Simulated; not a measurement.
# KOs2S2, PBE with spin-orbit coupling: a self-consistent calculation at fixed positions

Program: an electronic-structure code (development build), plane waves with its own PAW datasets. The cell is a known structure type with other elements put in, then strained and with its atoms displaced. It was generated, and needn't be a real material.

## Input

Lengths are in Å, energies in eV and positions fractional. Keys for the starting density, mixing and convergence are left out.

```yaml
crystal:
  lattice:
    - [-0.002101, 3.951297, 0.00065]
    - [3.949548, -0.002101, -0.007367]
    - [1.986362, 1.973483, -6.791267]
  atoms:
    - { symbol: K, position: [0.99194, 0.024191, 0.999288] }
    - { symbol: Os, position: [0.755515, 0.263336, 0.502048], spin: 2, spin_axis: [0.27041, 0.26865, -0.9245] }
    - { symbol: Os, position: [0.226282, 0.733021, 0.493102], spin: 2, spin_axis: [0.27041, 0.26865, -0.9245] }
    - { symbol: S, position: [0.339808, 0.334215, 0.303245] }
    - { symbol: S, position: [0.633916, 0.659203, 0.71348] }
kpoints:
  mp_grid: { grid: [5, 5, 3], shift: [0.0, 0.0, 0.0] }
magnetization:
  noncollinear: true
  spin_orbit: true
scf:
  occupations: { method: fermi_dirac, width: 0.069 }
hamiltonian:
  pseudopotentials: { kind: paw_fr }
  xc: pbe
basis:
  ecutwfc: 420
```

## Result

- Free energy: -26169.8629 eV per cell, -5233.9726 eV per atom (its zero depends on the PAW datasets)
- Energy extrapolated to zero smearing: -26169.8423 eV per cell
- Valence electrons: 53
- k-points at the start of the run: 75
- Spin: spinor wavefunctions, with every site's spin moment under 0.01 μB

Electrons near each atom are the smooth valence density's integral over a sphere (radii in Å: K 1.40, Os 1.40, S 1.32). The spheres may overlap, only waves up to 11 Å⁻¹ are summed, and the values aren't ionic charges.

| Atom | Electrons |
|---|---|
| K 1 | 7.83 |
| Os 2 | 15.02 |
| Os 3 | 15.03 |
| S 4 | 5.71 |
| S 5 | 5.52 |

Long-wave Fourier components of the smooth valence density, as its integral over the cell times exp(-iG·r), in electrons:

| h k l | d, Å | Re | Im |
|---|---|---|---|
| 0 0 1 | 6.788 | -23.5 | -0.26 |
| 0 1 1 | 3.796 | 3.93 | -0.68 |
| 1 0 0 | 3.794 | 3.80 | 0.07 |
| 1 0 1 | 3.793 | -0.93 | 0.00 |
| 0 1 0 | 3.788 | 0.10 | -1.01 |
| 0 0 2 | 3.394 | 20.5 | 1.25 |
| 0 1 2 | 2.981 | 6.62 | -1.21 |
| 1 0 -1 | 2.977 | 8.41 | 0.81 |
| 1 0 2 | 2.976 | 12.3 | 0.43 |
| 0 1 -1 | 2.970 | 10.9 | -0.43 |
| 1 -1 0 | 2.795 | -7.64 | 0.47 |
| 1 1 1 | 2.792 | -7.12 | -1.61 |
| 1 -1 -1 | 2.587 | 18.9 | 1.25 |
| 1 1 2 | 2.584 | 18.4 | 1.07 |

This state isn't known to be the ground state.
